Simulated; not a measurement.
# S3Ru3, a composed functional: a self-consistent calculation at fixed positions

Program: an electronic-structure code (development build), plane waves with its own PAW datasets. The cell is a known structure type with other elements put in, at an estimated volume. It was generated, and needn't be a real material.

## Input

Lengths are in Å, energies in eV and positions fractional. Keys for the starting density, mixing and convergence are left out.

```yaml
crystal:
  lattice:
    - [4.815527, 2.78025, 1.0665]
    - [-4.815527, 2.78025, 1.0665]
    - [0.0, -5.560491, 1.0665]
  atoms:
    - { symbol: S, position: [0.714, 0.36, 0.714] }
    - { symbol: S, position: [0.714, 0.714, 0.36] }
    - { symbol: S, position: [0.36, 0.714, 0.714] }
    - { symbol: Ru, position: [0.0, 0.264, 0.0] }
    - { symbol: Ru, position: [0.0, 0.0, 0.264] }
    - { symbol: Ru, position: [0.264, 0.0, 0.0] }
kpoints:
  mp_grid: { grid: [6, 6, 6], shift: [0.5, 0.5, 0.5] }
magnetization:
  spin_polarized: false
scf:
  occupations: { method: fermi_dirac, width: 0.0145 }
  lower_state_search: "off"
hamiltonian:
  pseudopotentials: { kind: paw }
  xc: { exchange: r2scan, correlation: pbe }
basis:
  ecutwfc: 500
```

## Result

- Free energy: -20388.5914 eV per cell, -3398.0986 eV per atom (its zero depends on the PAW datasets)
- Energy extrapolated to zero smearing: -20388.5890 eV per cell
- Valence electrons: 66
- k-points at the start of the run: 28
- Spin: not polarised

Electrons near each atom are the smooth valence density's integral over a sphere (radii in Å: S 1.32, Ru 1.40). The spheres may overlap, only waves up to 11 Å⁻¹ are summed, and the values aren't ionic charges.

| Atom | Electrons |
|---|---|
| S 1 | 5.90 |
| S 2 | 5.90 |
| S 3 | 5.90 |
| Ru 4 | 15.68 |
| Ru 5 | 15.68 |
| Ru 6 | 15.68 |

Long-wave Fourier components of the smooth valence density, as its integral over the cell times exp(-iG·r), in electrons:

| h k l | d, Å | Re | Im |
|---|---|---|---|
| 0 1 -1 | 4.816 | 9.75 | 0.00 |
| 1 0 -1 | 4.816 | 9.75 | 0.00 |
| 1 -1 0 | 4.816 | 9.75 | 0.00 |
| 0 0 1 | 2.987 | 15.7 | -6.53 |
| 0 1 0 | 2.987 | 15.7 | -6.53 |
| 1 0 0 | 2.987 | 15.7 | -6.53 |
| 1 1 -2 | 2.780 | -13.7 | -13.7 |
| 1 -2 1 | 2.780 | -13.7 | -13.7 |
| 2 -1 -1 | 2.780 | -13.7 | 13.7 |
| 1 1 -1 | 2.538 | -2.79 | -11.7 |
| 1 -1 1 | 2.538 | -2.79 | -11.7 |
| 1 -1 -1 | 2.538 | -2.79 | 11.7 |
| 0 2 -2 | 2.408 | -6.55 | 0.00 |
| 2 0 -2 | 2.408 | -6.55 | 0.00 |

This state isn't known to be the ground state.
